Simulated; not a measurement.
# Na4MgPb2, r2SCAN: a self-consistent calculation at fixed positions

Program: an electronic-structure code (development build), plane waves with its own PAW datasets. The cell is a crystal's, with a point defect. It was generated, and needn't be a real material.

## Input

Lengths are in Å, energies in eV and positions fractional. Keys for the starting density, mixing and convergence are left out.

```yaml
crystal:
  lattice:
    - [5.077151, -0.022003, 0.066282]
    - [-2.557631, 4.668657, -0.02064]
    - [0.131929, 0.028731, 9.824753]
  atoms:
    - { symbol: Na, position: [0.377705, 0.619916, 0.581908] }
    - { symbol: Na, position: [0.616045, 0.285212, 0.087458] }
    - { symbol: Na, position: [0.376384, 0.678007, 0.917769] }
    - { symbol: Na, position: [0.666446, 0.33422, 0.444406] }
    - { symbol: Mg, position: [0.954987, 0.972249, 0.240248] }
    - { symbol: Pb, position: [0.359335, 0.668043, 0.233751] }
    - { symbol: Pb, position: [0.613769, 0.320968, 0.74598] }
kpoints:
  mp_grid: { grid: [4, 4, 2], shift: [0.5, 0.0, 0.0] }
magnetization:
  spin_polarized: false
scf:
  occupations: { method: methfessel_paxton, width: 0.0172 }
  lower_state_search: "off"
hamiltonian:
  pseudopotentials: { kind: paw }
  xc: r2scan
basis:
  ecutwfc: 500
```

## Result

- Free energy: -31722.6312 eV per cell, -4531.8045 eV per atom (its zero depends on the PAW datasets)
- Energy extrapolated to zero smearing: -31722.6310 eV per cell
- Valence electrons: 74
- k-points at the start of the run: 16
- Spin: not polarised

Electrons near each atom are the smooth valence density's integral over a sphere (radii in Å: Na 1.40, Mg 1.40, Pb 1.40). The spheres may overlap, only waves up to 11 Å⁻¹ are summed, and the values aren't ionic charges.

| Atom | Electrons |
|---|---|
| Na 1 | 8.26 |
| Na 2 | 8.27 |
| Na 3 | 8.25 |
| Na 4 | 8.27 |
| Mg 5 | 8.82 |
| Pb 6 | 12.16 |
| Pb 7 | 12.02 |

Long-wave Fourier components of the smooth valence density, as its integral over the cell times exp(-iG·r), in electrons:

| h k l | d, Å | Re | Im |
|---|---|---|---|
| 0 0 1 | 9.822 | 0.85 | -8.43 |
| 0 0 2 | 4.911 | -12.5 | -5.69 |
| 0 1 0 | 4.657 | -16.1 | -0.76 |
| 1 -1 0 | 4.473 | -7.81 | 2.15 |
| 1 0 0 | 4.441 | -26.9 | 2.12 |
| 0 1 1 | 4.218 | 11.5 | -6.93 |
| 0 1 -1 | 4.199 | -3.16 | 11.8 |
| 1 -1 1 | 4.103 | 5.02 | -3.31 |
| 1 0 1 | 4.087 | -3.15 | -12.5 |
| 1 -1 -1 | 4.040 | -8.46 | 6.15 |
| 1 0 -1 | 4.008 | 0.71 | 7.16 |
| 0 1 2 | 3.389 | -9.36 | -2.04 |
| 0 1 -2 | 3.370 | -4.98 | -3.98 |
| 1 -1 2 | 3.341 | -7.28 | -2.52 |

This state isn't known to be the ground state.
